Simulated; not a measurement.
# Rh3CaSi2, PBE: a self-consistent calculation at fixed positions

Program: an electronic-structure code (development build), plane waves with its own PAW datasets. The cell is a known structure type with other elements put in, then strained and with its atoms displaced. It was generated, and needn't be a real material.

## Input

Lengths are in Å, energies in eV and positions fractional. Keys for the starting density, mixing and convergence are left out.

```yaml
crystal:
  lattice:
    - [6.038014, 0.012552, -0.000472]
    - [-3.008136, 5.232844, -0.006572]
    - [-0.000248, -0.004134, 3.171991]
  atoms:
    - { symbol: Rh, position: [0.500374, 0.005111, 0.981449] }
    - { symbol: Rh, position: [0.510007, 0.502917, 0.019216] }
    - { symbol: Rh, position: [0.974364, 0.477422, 0.982224] }
    - { symbol: Ca, position: [0.014598, 0.006294, 0.507962] }
    - { symbol: Si, position: [0.336291, 0.666346, 0.4988] }
    - { symbol: Si, position: [0.683002, 0.340733, 0.512669] }
kpoints:
  mp_grid: { grid: [4, 4, 6], shift: [0.5, 0.0, 0.5] }
magnetization:
  spin_polarized: false
scf:
  occupations: { method: gaussian, width: 0.0391 }
  lower_state_search: "off"
hamiltonian:
  pseudopotentials: { kind: paw }
  xc: pbe
basis:
  ecutwfc: 420
```

## Result

- Free energy: -22301.2620 eV per cell, -3716.8770 eV per atom (its zero depends on the PAW datasets)
- Energy extrapolated to zero smearing: -22301.2609 eV per cell
- Valence electrons: 69
- k-points at the start of the run: 48
- Spin: not polarised

Electrons near each atom are the smooth valence density's integral over a sphere (radii in Å: Rh 1.40, Ca 1.40, Si 1.40). The spheres may overlap, only waves up to 11 Å⁻¹ are summed, and the values aren't ionic charges.

| Atom | Electrons |
|---|---|
| Rh 1 | 16.53 |
| Rh 2 | 16.54 |
| Rh 3 | 16.67 |
| Ca 4 | 8.38 |
| Si 5 | 3.91 |
| Si 6 | 4.50 |

Long-wave Fourier components of the smooth valence density, as its integral over the cell times exp(-iG·r), in electrons:

| h k l | d, Å | Re | Im |
|---|---|---|---|
| 1 0 0 | 5.241 | -9.26 | 2.73 |
| 0 1 0 | 5.239 | -9.23 | -2.52 |
| 1 -1 0 | 5.222 | -9.35 | -1.68 |
| 0 0 1 | 3.172 | 25.1 | 1.63 |
| 1 1 0 | 3.029 | -2.78 | -4.72 |
| 2 -1 0 | 3.019 | -3.04 | -1.57 |
| 1 -2 0 | 3.018 | -3.23 | -1.80 |
| 0 1 -1 | 2.716 | -14.2 | -2.79 |
| 1 0 -1 | 2.715 | -14.0 | 1.26 |
| 1 -1 1 | 2.712 | -14.0 | -3.90 |
| 1 0 1 | 2.712 | -14.3 | 3.98 |
| 0 1 1 | 2.710 | -13.6 | 0.15 |
| 1 -1 -1 | 2.710 | -14.1 | 2.57 |
| 2 0 0 | 2.620 | 31.7 | 1.03 |

This state isn't known to be the ground state.
